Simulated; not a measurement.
# Co5Th, PBE: a self-consistent calculation at fixed positions

Program: an electronic-structure code (development build), plane waves with its own PAW datasets. The cell is strained, with displaced atoms. It was generated, and needn't be a real material.

## Input

Lengths are in Å, energies in eV and positions fractional. Keys for the starting density, mixing and convergence are left out.

```yaml
crystal:
  lattice:
    - [2.439617, 4.255081, -0.037442]
    - [-2.44642, 4.259009, -0.044637]
    - [0.00576, -0.037933, 3.928496]
  atoms:
    - { symbol: Co, position: [0.492771, 0.483598, 0.496973] }
    - { symbol: Co, position: [0.522995, 0.988814, 0.508505] }
    - { symbol: Co, position: [0.004209, 0.479517, 0.477372] }
    - { symbol: Co, position: [0.33587, 0.318226, 0.999771] }
    - { symbol: Co, position: [0.673791, 0.654973, 0.96566] }
    - { symbol: Th, position: [0.984773, 0.017353, 0.044085] }
kpoints:
  mp_grid: { grid: [4, 4, 5], shift: [0.5, 0.5, 0.5] }
magnetization:
  spin_polarized: false
scf:
  occupations: { method: fermi_dirac }
  lower_state_search: "off"
hamiltonian:
  pseudopotentials: { kind: paw }
  xc: pbe
basis:
  ecutwfc: 420
```

## Result

- Free energy: -38864.8220 eV per cell, -6477.4703 eV per atom (its zero depends on the PAW datasets)
- Energy extrapolated to zero smearing: -38864.6286 eV per cell
- Valence electrons: 97
- k-points at the start of the run: 40
- Spin: not polarised

Electrons near each atom are the smooth valence density's integral over a sphere (radii in Å: Co 1.39, Th 1.40). The spheres may overlap, only waves up to 11 Å⁻¹ are summed, and the values aren't ionic charges.

| Atom | Electrons |
|---|---|
| Co 1 | 17.07 |
| Co 2 | 17.09 |
| Co 3 | 17.10 |
| Co 4 | 17.15 |
| Co 5 | 17.09 |
| Th 6 | 8.71 |

Long-wave Fourier components of the smooth valence density, as its integral over the cell times exp(-iG·r), in electrons:

| h k l | d, Å | Re | Im |
|---|---|---|---|
| 1 1 0 | 4.256 | -23.0 | 0.83 |
| 0 1 0 | 4.240 | -21.9 | -4.29 |
| 1 0 0 | 4.235 | -21.9 | 2.13 |
| 0 0 1 | 3.928 | -8.44 | -0.14 |
| 1 1 -1 | 2.915 | 0.86 | -0.58 |
| 0 1 -1 | 2.899 | 6.20 | 0.17 |
| 1 0 -1 | 2.890 | 6.21 | 3.94 |
| 1 0 1 | 2.870 | 1.35 | -4.81 |
| 0 1 1 | 2.864 | 0.92 | 0.52 |
| 1 1 1 | 2.859 | 4.96 | -3.35 |
| 1 2 0 | 2.455 | 13.2 | 2.60 |
| 2 1 0 | 2.452 | 13.3 | -4.73 |
| 1 -1 0 | 2.443 | 13.5 | 1.36 |
| 2 2 0 | 2.128 | 21.6 | 2.50 |

This state isn't known to be the ground state.
